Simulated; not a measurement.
# Fe2Cl2O2, a composed functional: a self-consistent calculation at fixed positions

Program: an electronic-structure code (development build), plane waves with its own PAW datasets. The cell is a known structure type with other elements put in, at an estimated volume. It was generated, and needn't be a real material.

## Input

Lengths are in Å, energies in eV and positions fractional. Keys for the starting density, mixing and convergence are left out.

```yaml
crystal:
  lattice:
    - [3.724058, 0.0, 0.0]
    - [0.0, 3.321192, 0.0]
    - [0.0, 0.0, 7.890286]
  atoms:
    - { symbol: Fe, position: [0.0, 0.5, 0.122], spin: 4.0 }
    - { symbol: Fe, position: [0.5, 0.0, 0.878], spin: -4.0 }
    - { symbol: Cl, position: [0.0, 0.0, 0.32] }
    - { symbol: Cl, position: [0.5, 0.5, 0.68] }
    - { symbol: O, position: [0.0, 0.0, 0.935] }
    - { symbol: O, position: [0.5, 0.5, 0.065] }
kpoints:
  mp_grid: { grid: [5, 5, 3], shift: [0, 0, 0] }
magnetization:
  spin_polarized: true
scf:
  occupations: { method: fermi_dirac, width: 0.0199 }
hamiltonian:
  pseudopotentials: { kind: paw }
  xc:
    exchange: pbe
    correlation: pbe
    exx: { coeff: 0.339, omega: 0.203 }
basis:
  ecutwfc: 420
```

## Result

- Free energy: -12256.4962 eV per cell, -2042.7494 eV per atom (its zero depends on the PAW datasets)
- Energy extrapolated to zero smearing: -12256.4962 eV per cell
- Valence electrons: 58
- k-points at the start of the run: 18
- Spin: collinear
- Total spin moment of the cell: about 0.0 μB

Electrons near each atom are the smooth valence density's integral over a sphere (radii in Å: Fe 1.40, Cl 1.28, O 0.95). The spheres may overlap, only waves up to 11 Å⁻¹ are summed, and the values aren't ionic charges. The spin moments are the program's own, from other spheres that don't overlap.

| Atom | Electrons | Spin moment, μB |
|---|---|---|
| Fe 1 | 15.65 | 4.00 |
| Fe 2 | 15.65 | -4.00 |
| Cl 3 | 6.34 | 0.17 |
| Cl 4 | 6.34 | -0.17 |
| O 5 | 5.79 | -0.07 |
| O 6 | 5.79 | 0.07 |

Long-wave Fourier components of the smooth valence density, as its integral over the cell times exp(-iG·r), in electrons:

| h k l | d, Å | Re | Im |
|---|---|---|---|
| 0 0 1 | 7.890 | 26.7 | 0.00 |
| 0 0 2 | 3.945 | 1.93 | 0.00 |
| 1 0 1 | 3.368 | 0.00 | -19.7 |
| 1 0 -1 | 3.368 | 0.00 | 19.7 |
| 0 1 1 | 3.061 | 0.00 | 12.6 |
| 0 1 -1 | 3.061 | 0.00 | -12.6 |
| 1 0 2 | 2.708 | 0.00 | -10.3 |
| 1 0 -2 | 2.708 | 0.00 | 10.3 |
| 0 0 3 | 2.630 | -5.47 | 0.00 |
| 0 1 2 | 2.541 | 0.00 | 30.0 |
| 0 1 -2 | 2.541 | 0.00 | -30.0 |
| 1 1 0 | 2.479 | -6.85 | 0.00 |
| 1 -1 0 | 2.479 | -6.85 | 0.00 |
| 1 1 1 | 2.365 | -8.77 | 0.00 |

This state isn't known to be the ground state.
